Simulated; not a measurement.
# Fe2O2ClBr, r2SCAN +U: a self-consistent calculation at fixed positions

Program: an electronic-structure code (development build), plane waves with its own PAW datasets. The cell is a crystal's, with a point defect. It was generated, and needn't be a real material.

## Input

Lengths are in Å, energies in eV and positions fractional. Keys for the starting density, mixing and convergence are left out.

```yaml
crystal:
  lattice:
    - [3.783206, -0.018459, -0.0228]
    - [-0.016244, 3.2758, 0.001549]
    - [-0.046511, 0.003592, 7.68173]
  atoms:
    - { symbol: Fe, position: [0.985598, 0.516715, 0.085693], spin: 4.0 }
    - { symbol: Fe, position: [0.49172, 0.090318, 0.900715], spin: -4.0 }
    - { symbol: O, position: [0.006123, 0.965788, 0.919393], spin: 0.0 }
    - { symbol: O, position: [0.46262, 0.55016, 0.087662], spin: 0.0 }
    - { symbol: Cl, position: [0.033869, 0.980039, 0.320266], spin: 0.0 }
    - { symbol: Br, position: [0.536766, 0.48425, 0.680156], spin: 0.0 }
kpoints:
  mp_grid: { grid: [5, 6, 3], shift: [0.0, 0.0, 0.0] }
magnetization:
  spin_polarized: true
scf:
  occupations: { method: cold, width: 0.1077 }
  lower_state_search: "off"
hamiltonian:
  pseudopotentials: { kind: paw }
  xc: r2scan
  hubbard: { projectors: atomic, sites: [{ species: Fe, l: d, u_eff: 1.89 }] }
total_charge: 1
basis:
  ecutwfc: 500
```

## Result

- Free energy: -13990.7437 eV per cell, -2331.7906 eV per atom (its zero depends on the PAW datasets)
- Energy extrapolated to zero smearing: -13990.7436 eV per cell
- Valence electrons: 57
- k-points at the start of the run: 46
- Spin: collinear
- Total spin moment of the cell: about -0.1 μB

Electrons near each atom are the smooth valence density's integral over a sphere (radii in Å: Fe 1.40, O 0.95, Cl 1.28, Br 1.40). The spheres may overlap, only waves up to 11 Å⁻¹ are summed, and the values aren't ionic charges. The spin moments are the program's own, from other spheres that don't overlap.

| Atom | Electrons | Spin moment, μB |
|---|---|---|
| Fe 1 | 15.86 | 3.50 |
| Fe 2 | 15.88 | -3.54 |
| O 3 | 5.72 | 0.01 |
| O 4 | 5.70 | -0.01 |
| Cl 5 | 6.05 | 0.09 |
| Br 6 | 6.11 | -0.13 |

Long-wave Fourier components of the smooth valence density, as its integral over the cell times exp(-iG·r), in electrons:

| h k l | d, Å | Re | Im |
|---|---|---|---|
| 0 0 1 | 7.681 | 29.4 | 0.63 |
| 0 0 2 | 3.841 | 9.20 | 1.18 |
| 1 0 0 | 3.783 | 0.59 | -0.95 |
| 1 0 -1 | 3.410 | 1.50 | 14.1 |
| 1 0 1 | 3.377 | -0.60 | -15.4 |
| 0 1 0 | 3.276 | -0.99 | -2.47 |
| 0 1 1 | 3.014 | 3.13 | 7.85 |
| 0 1 -1 | 3.012 | -7.03 | -11.7 |
| 1 0 -2 | 2.712 | 0.22 | 8.14 |
| 1 0 2 | 2.679 | 3.03 | -8.57 |
| 0 0 3 | 2.560 | 0.83 | -0.30 |
| 0 1 2 | 2.493 | 3.90 | 26.1 |
| 0 1 -2 | 2.491 | -8.09 | -26.6 |
| 1 -1 0 | 2.488 | -6.67 | -8.14 |

This state isn't known to be the ground state.
